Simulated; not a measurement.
# HoPb2Ru3, r2SCAN: a self-consistent calculation at fixed positions

Program: an electronic-structure code (development build), plane waves with its own PAW datasets. The cell is a known structure type with other elements put in, then strained and with its atoms displaced. It was generated, and needn't be a real material.

## Input

Lengths are in Å, energies in eV and positions fractional. Keys for the starting density, mixing and convergence are left out.

```yaml
crystal:
  lattice:
    - [3.35224, 5.498627, -0.022421]
    - [-3.191116, 5.405602, 0.131383]
    - [-0.084894, 0.034723, 3.512632]
  atoms:
    - { symbol: Ho, position: [0.995077, 0.983457, 0.005042] }
    - { symbol: Pb, position: [0.332206, 0.337023, 0.016591] }
    - { symbol: Pb, position: [0.67038, 0.657355, 0.996273] }
    - { symbol: Ru, position: [0.49886, 0.497592, 0.507191] }
    - { symbol: Ru, position: [0.498557, 0.996549, 0.50868] }
    - { symbol: Ru, position: [0.999447, 0.491306, 0.526795] }
kpoints:
  mp_grid: { grid: [3, 3, 5], shift: [0.0, 0.0, 0.0] }
magnetization:
  spin_polarized: false
scf:
  occupations: { method: gaussian, width: 0.2512 }
  lower_state_search: standard
hamiltonian:
  pseudopotentials: { kind: paw }
  xc: r2scan
basis:
  ecutwfc: 500
```

## Result

- Free energy: -52837.6944 eV per cell, -8806.2824 eV per atom (its zero depends on the PAW datasets)
- Energy extrapolated to zero smearing: -52837.4504 eV per cell
- Valence electrons: 97
- k-points at the start of the run: 23
- Spin: not polarised

Electrons near each atom are the smooth valence density's integral over a sphere (radii in Å: Ho 1.40, Pb 1.40, Ru 1.40). The spheres may overlap, only waves up to 11 Å⁻¹ are summed, and the values aren't ionic charges.

| Atom | Electrons |
|---|---|
| Ho 1 | 18.71 |
| Pb 2 | 12.65 |
| Pb 3 | 12.65 |
| Ru 4 | 15.41 |
| Ru 5 | 15.29 |
| Ru 6 | 15.28 |

Long-wave Fourier components of the smooth valence density, as its integral over the cell times exp(-iG·r), in electrons:

| h k l | d, Å | Re | Im |
|---|---|---|---|
| 1 0 0 | 5.680 | -6.98 | 0.47 |
| 0 1 0 | 5.533 | -8.04 | 0.99 |
| 1 1 0 | 5.449 | -6.75 | 1.39 |
| 0 0 1 | 3.509 | -0.83 | 1.80 |
| 1 -1 0 | 3.268 | 19.9 | -0.88 |
| 2 1 0 | 3.216 | 19.5 | 1.82 |
| 1 2 0 | 3.136 | 18.8 | 3.94 |
| 0 1 1 | 3.035 | 14.4 | 0.09 |
| 1 0 -1 | 3.027 | 17.0 | 0.08 |
| 1 1 1 | 2.979 | 16.7 | 0.49 |
| 1 0 1 | 2.945 | 15.1 | 1.16 |
| 1 1 -1 | 2.923 | 14.5 | 4.11 |
| 0 1 -1 | 2.897 | 15.3 | 3.31 |
| 2 0 0 | 2.840 | 33.1 | 1.29 |

This state isn't known to be the ground state.
